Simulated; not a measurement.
# Cr2Mn2F10, a composed functional +U: a self-consistent calculation at fixed positions

Program: an electronic-structure code (development build), plane waves with its own PAW datasets. The cell matches entry 1000160 of the Crystallography Open Database, at 0.969 times its volume per atom.

## Input

Lengths are in Å, energies in eV and positions fractional. Keys for the starting density, mixing and convergence are left out.

```yaml
crystal:
  lattice:
    - [4.3810201, 3.11212708, 0.0]
    - [4.3810201, -3.11212708, 0.0]
    - [3.13928584, 0.0, -6.59349461]
  atoms:
    - { symbol: Cr, position: [0.0, 0.0, 0.0] }
    - { symbol: Cr, position: [0.0, 0.0, 0.5] }
    - { symbol: Mn, position: [0.4993, 0.5007, 0.75] }
    - { symbol: Mn, position: [0.5007, 0.4993, 0.25] }
    - { symbol: F, position: [0.8943, 0.1057, 0.75] }
    - { symbol: F, position: [0.1057, 0.8943, 0.25] }
    - { symbol: F, position: [0.7407, 0.3203, 0.0293] }
    - { symbol: F, position: [0.6797, 0.2593, 0.4707] }
    - { symbol: F, position: [0.2593, 0.6797, 0.9707] }
    - { symbol: F, position: [0.3203, 0.7407, 0.5293] }
    - { symbol: F, position: [0.2853, 0.2079, 0.897] }
    - { symbol: F, position: [0.7921, 0.7147, 0.603] }
    - { symbol: F, position: [0.7147, 0.7921, 0.103] }
    - { symbol: F, position: [0.2079, 0.2853, 0.397] }
kpoints:
  mp_grid: { grid: [4, 4, 3], shift: [0.0, 0.0, 0.0] }
magnetization:
  spin_polarized: false
scf:
  occupations: { method: gaussian, width: 0.0318 }
  lower_state_search: "off"
hamiltonian:
  pseudopotentials: { kind: paw }
  xc:
    exchange: { pbe: { weight: 1.0, kappa: 1.008, mu: 0.2374 } }
    correlation: pbesol
  hubbard:
    projectors: all-electron-ortho-atomic
    sites: [{ species: Cr, l: d, u_eff: 1.66 }]
basis:
  ecutwfc: 420
```

## Result

- Free energy: -22720.9186 eV per cell, -1622.9228 eV per atom (its zero depends on the PAW datasets)
- Energy extrapolated to zero smearing: -22720.9078 eV per cell
- Valence electrons: 128
- k-points at the start of the run: 17
- Spin: not polarised

Electrons near each atom are the smooth valence density's integral over a sphere (radii in Å: Cr 1.40, Mn 1.40, F 0.96). The spheres may overlap, only waves up to 11 Å⁻¹ are summed, and the values aren't ionic charges.

| Atom | Electrons |
|---|---|
| Cr 1 | 14.27 |
| Cr 2 | 14.27 |
| Mn 3 | 14.29 |
| Mn 4 | 14.29 |
| F 5 | 6.75 |
| F 6 | 6.75 |
| F 7 | 6.74 |
| F 8 | 6.74 |
| F 9 | 6.74 |
| F 10 | 6.74 |
| F 11 | 6.70 |
| F 12 | 6.70 |
| F 13 | 6.70 |
| F 14 | 6.70 |

Eigenvalues of the Hubbard occupation matrices (for one spin):

- Cr 1 3d: 0.20 0.22 0.27 0.61 0.86
- Cr 2 3d: 0.20 0.22 0.27 0.61 0.86

Long-wave Fourier components of the smooth valence density, as its integral over the cell times exp(-iG·r), in electrons:

| h k l | d, Å | Re | Im |
|---|---|---|---|
| 0 1 0 | 4.892 | 2.29 | 0.00 |
| 1 0 0 | 4.892 | 2.29 | 0.00 |
| 0 1 1 | 4.550 | 3.47 | 0.00 |
| 1 0 1 | 4.550 | -3.47 | 0.00 |
| 1 1 0 | 3.956 | 54.9 | 0.00 |
| 0 1 -1 | 3.508 | -2.66 | 0.00 |
| 1 0 -1 | 3.508 | 2.66 | 0.00 |
| 1 1 2 | 3.333 | -2.25 | 0.00 |
| 0 0 2 | 3.297 | 13.8 | 0.00 |
| 0 1 2 | 3.149 | 47.6 | 0.00 |
| 1 0 2 | 3.149 | 47.6 | 0.00 |
| 1 -1 0 | 3.112 | 42.7 | 0.00 |
| 1 -1 1 | 2.814 | -6.46 | 0.00 |
| 1 -1 -1 | 2.814 | 6.46 | 0.00 |

This state isn't known to be the ground state.
